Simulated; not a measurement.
# Na6S8Sb2, PBEsol: a self-consistent calculation at fixed positions

Program: an electronic-structure code (development build), plane waves with its own PAW datasets. The cell is strained, with displaced atoms. It was generated, and needn't be a real material.

## Input

Lengths are in Å, energies in eV and positions fractional. Keys for the starting density, mixing and convergence are left out.

```yaml
crystal:
  lattice:
    - [7.363582, -0.108838, 0.029197]
    - [-0.108838, 6.782704, 0.118765]
    - [0.029703, 0.120825, 7.434103]
  atoms:
    - { symbol: Na, position: [0.009104, 0.50207, 0.066736] }
    - { symbol: Na, position: [0.498104, 0.047053, 0.952392] }
    - { symbol: Na, position: [0.484299, 0.007964, 0.488511] }
    - { symbol: Na, position: [0.012724, 0.523289, 0.550186] }
    - { symbol: Na, position: [0.036319, 0.051745, 0.500031] }
    - { symbol: Na, position: [0.519254, 0.473488, 0.996526] }
    - { symbol: S, position: [0.186588, 0.179938, 0.188974] }
    - { symbol: S, position: [0.134178, 0.785115, 0.820411] }
    - { symbol: S, position: [0.787514, 0.807497, 0.210474] }
    - { symbol: S, position: [0.852869, 0.228474, 0.800074] }
    - { symbol: S, position: [0.724939, 0.294295, 0.354145] }
    - { symbol: S, position: [0.687325, 0.664422, 0.703777] }
    - { symbol: S, position: [0.288834, 0.650815, 0.311362] }
    - { symbol: S, position: [0.361309, 0.303841, 0.710138] }
    - { symbol: Sb, position: [0.950051, 0.032644, 0.000114] }
    - { symbol: Sb, position: [0.514567, 0.497132, 0.504303] }
kpoints:
  mp_grid: { grid: [3, 3, 3], shift: [0.5, 0.5, 0.5] }
magnetization:
  spin_polarized: false
scf:
  occupations: { method: fermi_dirac, width: 0.1315 }
  lower_state_search: "off"
hamiltonian:
  pseudopotentials: { kind: paw }
  xc: pbesol
basis:
  ecutwfc: 420
```

## Result

- Free energy: -28760.3697 eV per cell, -1797.5231 eV per atom (its zero depends on the PAW datasets)
- Energy extrapolated to zero smearing: -28760.3662 eV per cell
- Valence electrons: 132
- k-points at the start of the run: 14
- Spin: not polarised

Electrons near each atom are the smooth valence density's integral over a sphere (radii in Å: Na 1.40, S 1.32, Sb 1.40). The spheres may overlap, only waves up to 11 Å⁻¹ are summed, and the values aren't ionic charges.

| Atom | Electrons |
|---|---|
| Na 1 | 8.32 |
| Na 2 | 8.21 |
| Na 3 | 8.24 |
| Na 4 | 8.27 |
| Na 5 | 8.24 |
| Na 6 | 8.24 |
| S 7 | 5.27 |
| S 8 | 5.19 |
| S 9 | 5.21 |
| S 10 | 5.52 |
| S 11 | 5.28 |
| S 12 | 5.36 |
| S 13 | 5.22 |
| S 14 | 5.44 |
| Sb 15 | 13.37 |
| Sb 16 | 13.40 |

Long-wave Fourier components of the smooth valence density, as the integral over the cell of the density times exp(-iG·r), in electrons:

| h k l | d, Å | Re | Im |
|---|---|---|---|
| 0 0 1 | 7.431 | -1.51 | 2.49 |
| 1 0 0 | 7.361 | 1.78 | 3.75 |
| 0 1 0 | 6.777 | -3.85 | -9.39 |
| 1 0 1 | 5.252 | 12.2 | 0.54 |
| 1 0 -1 | 5.207 | 14.6 | 7.13 |
| 0 1 1 | 5.094 | 13.9 | -2.74 |
| 1 -1 0 | 5.065 | 11.6 | -1.44 |
| 0 1 -1 | 4.925 | 11.1 | -2.26 |
| 1 1 0 | 4.910 | 12.1 | 1.37 |
| 1 -1 -1 | 4.223 | -4.20 | 3.44 |
| 1 1 1 | 4.155 | -0.85 | 7.85 |
| 1 -1 1 | 4.148 | 5.96 | 3.43 |
| 1 1 -1 | 4.041 | 0.72 | 5.74 |
| 0 0 2 | 3.715 | 37.7 | -1.88 |

This state isn't known to be the ground state.
